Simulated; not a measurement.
# Co2Al4O8, a composed functional: a self-consistent calculation at fixed positions

Program: an electronic-structure code (development build), plane waves with its own PAW datasets. The cell is a known structure type with other elements put in, at an estimated volume. It was generated, and needn't be a real material.

## Input

Lengths are in Å, energies in eV and positions fractional. Keys for the starting density, mixing and convergence are left out.

```yaml
crystal:
  lattice:
    - [0.0, 3.97116758, 3.97116758]
    - [3.97116758, 0.0, 3.97116758]
    - [3.97116758, 3.97116758, 0.0]
  atoms:
    - { symbol: Co, position: [0.125, 0.125, 0.125] }
    - { symbol: Co, position: [0.875, 0.875, 0.875] }
    - { symbol: Al, position: [0.5, 0.5, 0.5] }
    - { symbol: Al, position: [0.0, 0.5, 0.5] }
    - { symbol: Al, position: [0.5, 0.5, 0.0] }
    - { symbol: Al, position: [0.5, 0.0, 0.5] }
    - { symbol: O, position: [0.2639, 0.2639, 0.2639] }
    - { symbol: O, position: [0.2917, 0.7361, 0.7361] }
    - { symbol: O, position: [0.2639, 0.2639, 0.7083] }
    - { symbol: O, position: [0.7361, 0.2917, 0.7361] }
    - { symbol: O, position: [0.7083, 0.2639, 0.2639] }
    - { symbol: O, position: [0.7361, 0.7361, 0.7361] }
    - { symbol: O, position: [0.2639, 0.7083, 0.2639] }
    - { symbol: O, position: [0.7361, 0.7361, 0.2917] }
kpoints:
  mp_grid: { grid: [4, 4, 4], shift: [0.0, 0.0, 0.0] }
magnetization:
  spin_polarized: false
scf:
  occupations: { method: cold, width: 0.0128 }
  lower_state_search: "off"
hamiltonian:
  pseudopotentials: { kind: paw }
  xc:
    exchange: { pbe: { weight: 1.0, kappa: 1.19, mu: 0.2026 } }
    correlation: pbesol
basis:
  ecutwfc: 420
```

## Result

- Free energy: -16966.3599 eV per cell, -1211.8828 eV per atom (its zero depends on the PAW datasets)
- Energy extrapolated to zero smearing: -16966.3599 eV per cell
- Valence electrons: 94
- k-points at the start of the run: 8
- Spin: not polarised

Electrons near each atom are the smooth valence density's integral over a sphere (radii in Å: Co 1.39, Al 1.40, O 0.95). The spheres may overlap, only waves up to 11 Å⁻¹ are summed, and the values aren't ionic charges.

| Atom | Electrons |
|---|---|
| Co 1 | 17.14 |
| Co 2 | 17.14 |
| Al 3 | 4.26 |
| Al 4 | 4.26 |
| Al 5 | 4.26 |
| Al 6 | 4.26 |
| O 7 | 5.91 |
| O 8 | 5.91 |
| O 9 | 5.91 |
| O 10 | 5.91 |
| O 11 | 5.91 |
| O 12 | 5.91 |
| O 13 | 5.91 |
| O 14 | 5.91 |

Long-wave Fourier components of the smooth valence density, as its integral over the cell times exp(-iG·r), in electrons:

| h k l | d, Å | Re | Im |
|---|---|---|---|
| 0 1 0 | 4.585 | 12.3 | 0.00 |
| 1 0 0 | 4.585 | 12.3 | 0.00 |
| 0 0 1 | 4.585 | 12.3 | 0.00 |
| 1 1 1 | 4.585 | -12.3 | 0.00 |
| 1 -1 0 | 2.808 | 25.3 | 0.00 |
| 0 1 -1 | 2.808 | 25.3 | 0.00 |
| 1 0 -1 | 2.808 | 25.3 | 0.00 |
| 1 2 1 | 2.808 | -25.3 | 0.00 |
| 2 1 1 | 2.808 | -25.3 | 0.00 |
| 1 1 2 | 2.808 | -25.3 | 0.00 |
| 1 2 0 | 2.395 | -14.4 | 0.00 |
| 1 -1 1 | 2.395 | 14.4 | 0.00 |
| 1 -1 -1 | 2.395 | 14.4 | 0.00 |
| 2 1 0 | 2.395 | -14.4 | 0.00 |

This state isn't known to be the ground state.
